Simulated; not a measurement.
# Ti6Sb2, r2SCAN: a self-consistent calculation at fixed positions

Program: an electronic-structure code (development build), plane waves with its own PAW datasets. The cell is a crystal's, with a point defect. It was generated, and needn't be a real material.

## Input

Lengths are in Å, energies in eV and positions fractional. Keys for the starting density, mixing and convergence are left out.

```yaml
crystal:
  lattice:
    - [5.356765, -0.00907, -0.069176]
    - [-0.00907, 5.158076, 0.123216]
    - [-0.069176, 0.123216, 5.122988]
  atoms:
    - { symbol: Ti, position: [0.973005, 0.995952, 0.949112] }
    - { symbol: Sb, position: [0.469328, 0.454498, 0.535234] }
    - { symbol: Ti, position: [0.975984, 0.51269, 0.238705] }
    - { symbol: Ti, position: [0.989485, 0.451141, 0.76768] }
    - { symbol: Sb, position: [0.258224, 0.026765, 0.519815] }
    - { symbol: Ti, position: [0.762379, 0.982018, 0.447453] }
    - { symbol: Ti, position: [0.498918, 0.753892, 0.044094] }
    - { symbol: Ti, position: [0.486506, 0.26385, 0.983556] }
kpoints:
  mp_grid: { grid: [4, 4, 4], shift: [0.0, 0.0, 0.0] }
magnetization:
  spin_polarized: false
scf:
  occupations: { method: tetrahedron }
  lower_state_search: "off"
hamiltonian:
  pseudopotentials: { kind: paw }
  xc: r2scan
basis:
  ecutwfc: 500
```

## Result

- Free energy: -28023.7523 eV per cell, -3502.9690 eV per atom (its zero depends on the PAW datasets)
- Valence electrons: 102
- k-points at the start of the run: 36
- Spin: not polarised

Electrons near each atom are the smooth valence density's integral over a sphere (radii in Å: Ti 1.40, Sb 1.40). The spheres may overlap, only waves up to 11 Å⁻¹ are summed, and the values aren't ionic charges.

| Atom | Electrons |
|---|---|
| Ti 1 | 11.03 |
| Sb 2 | 13.59 |
| Ti 3 | 10.95 |
| Ti 4 | 11.09 |
| Sb 5 | 13.49 |
| Ti 6 | 10.99 |
| Ti 7 | 10.95 |
| Ti 8 | 11.14 |

Long-wave Fourier components of the smooth valence density, as the integral over the cell of the density times exp(-iG·r), in electrons:

| h k l | d, Å | Re | Im |
|---|---|---|---|
| 1 0 0 | 5.355 | -2.15 | -1.61 |
| 0 1 0 | 5.154 | 0.14 | -6.30 |
| 0 0 1 | 5.117 | -2.58 | 2.39 |
| 1 0 -1 | 3.749 | -2.12 | 3.41 |
| 0 1 1 | 3.721 | 5.14 | 2.59 |
| 1 -1 0 | 3.718 | 6.24 | -1.45 |
| 1 1 0 | 3.709 | -1.57 | 1.19 |
| 1 0 1 | 3.652 | 7.53 | 6.54 |
| 0 1 -1 | 3.547 | -9.79 | 3.99 |
| 1 -1 -1 | 3.086 | -7.27 | -0.39 |
| 1 1 1 | 3.026 | 1.29 | 3.46 |
| 1 1 -1 | 2.980 | -1.65 | -5.35 |
| 1 -1 1 | 2.935 | -1.71 | 7.72 |
| 2 0 0 | 2.678 | 25.2 | 11.1 |

This state isn't known to be the ground state.
